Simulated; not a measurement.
# Er2BaNiO5, r2SCAN: a self-consistent calculation at fixed positions

Program: an electronic-structure code (development build), plane waves with its own PAW datasets. The cell is a slab in vacuum. It was generated, and needn't be a real material.

## Input

Lengths are in Å, energies in eV and positions fractional. Keys for the starting density, mixing and convergence are left out.

```yaml
crystal:
  lattice:
    - [5.599257, 0.0, 0.0]
    - [-2.849593, 5.88371, 0.0]
    - [0.0, 0.0, 20.07298026]
  atoms:
    - { symbol: Er, position: [0.218518, 0.485128, 0.4807364] }
    - { symbol: Er, position: [0.864108, 0.745514, 0.54313618] }
    - { symbol: Ba, position: [0.538567, 0.11459, 0.51457275] }
    - { symbol: Ni, position: [0.02732, 0.034152, 0.42345481] }
    - { symbol: O, position: [0.480313, 0.473302, 0.56629163] }
    - { symbol: O, position: [0.992939, 0.482035, 0.57654519] }
    - { symbol: O, position: [0.634171, 0.750556, 0.44346583] }
    - { symbol: O, position: [0.121232, 0.747392, 0.44656359] }
    - { symbol: O, position: [0.057003, 0.103663, 0.5083895] }
kpoints:
  mp_grid: { grid: [4, 3, 1], shift: [0.0, 0.5, 0.0] }
magnetization:
  spin_polarized: false
scf:
  occupations: { method: methfessel_paxton, width: 0.0289 }
  lower_state_search: standard
hamiltonian:
  pseudopotentials: { kind: paw }
  xc: r2scan
efield:
  axis: 3
  dipole_correction: true
basis:
  ecutwfc: 500
```

## Result

- Free energy: -38847.7364 eV per cell, -4316.4152 eV per atom (its zero depends on the PAW datasets)
- Energy extrapolated to zero smearing: -38847.7358 eV per cell
- Valence electrons: 102
- k-points at the start of the run: 7
- Spin: not polarised

Electrons near each atom are the smooth valence density's integral over a sphere (radii in Å: Er 1.40, Ba 1.40, Ni 1.38, O 0.95). The spheres may overlap, only waves up to 11 Å⁻¹ are summed, and the values aren't ionic charges.

| Atom | Electrons |
|---|---|
| Er 1 | 20.10 |
| Er 2 | 20.12 |
| Ba 3 | 7.36 |
| Ni 4 | 17.72 |
| O 5 | 5.58 |
| O 6 | 5.53 |
| O 7 | 5.53 |
| O 8 | 5.60 |
| O 9 | 5.75 |

Long-wave Fourier components of the smooth valence density, as its integral over the cell times exp(-iG·r), in electrons:

| h k l | d, Å | Re | Im |
|---|---|---|---|
| 0 0 1 | 20.073 | -95.9 | -2.72 |
| 0 0 2 | 10.037 | 79.2 | 4.62 |
| 0 0 3 | 6.691 | -55.7 | -5.13 |
| 0 1 0 | 5.884 | -5.51 | 15.6 |
| 0 1 1 | 5.646 | 4.39 | -24.3 |
| 0 1 -1 | 5.646 | 7.42 | -5.09 |
| 0 1 2 | 5.076 | -4.10 | 28.5 |
| 0 1 -2 | 5.076 | -9.90 | -4.06 |
| 1 -1 0 | 5.073 | 27.4 | 5.13 |
| 1 0 0 | 5.039 | 30.7 | -7.52 |
| 0 0 4 | 5.018 | 30.4 | 4.11 |
| 1 -1 1 | 4.918 | -19.3 | -9.54 |
| 1 -1 -1 | 4.918 | -31.0 | -1.09 |
| 1 0 1 | 4.888 | -34.9 | 3.16 |

This state isn't known to be the ground state.
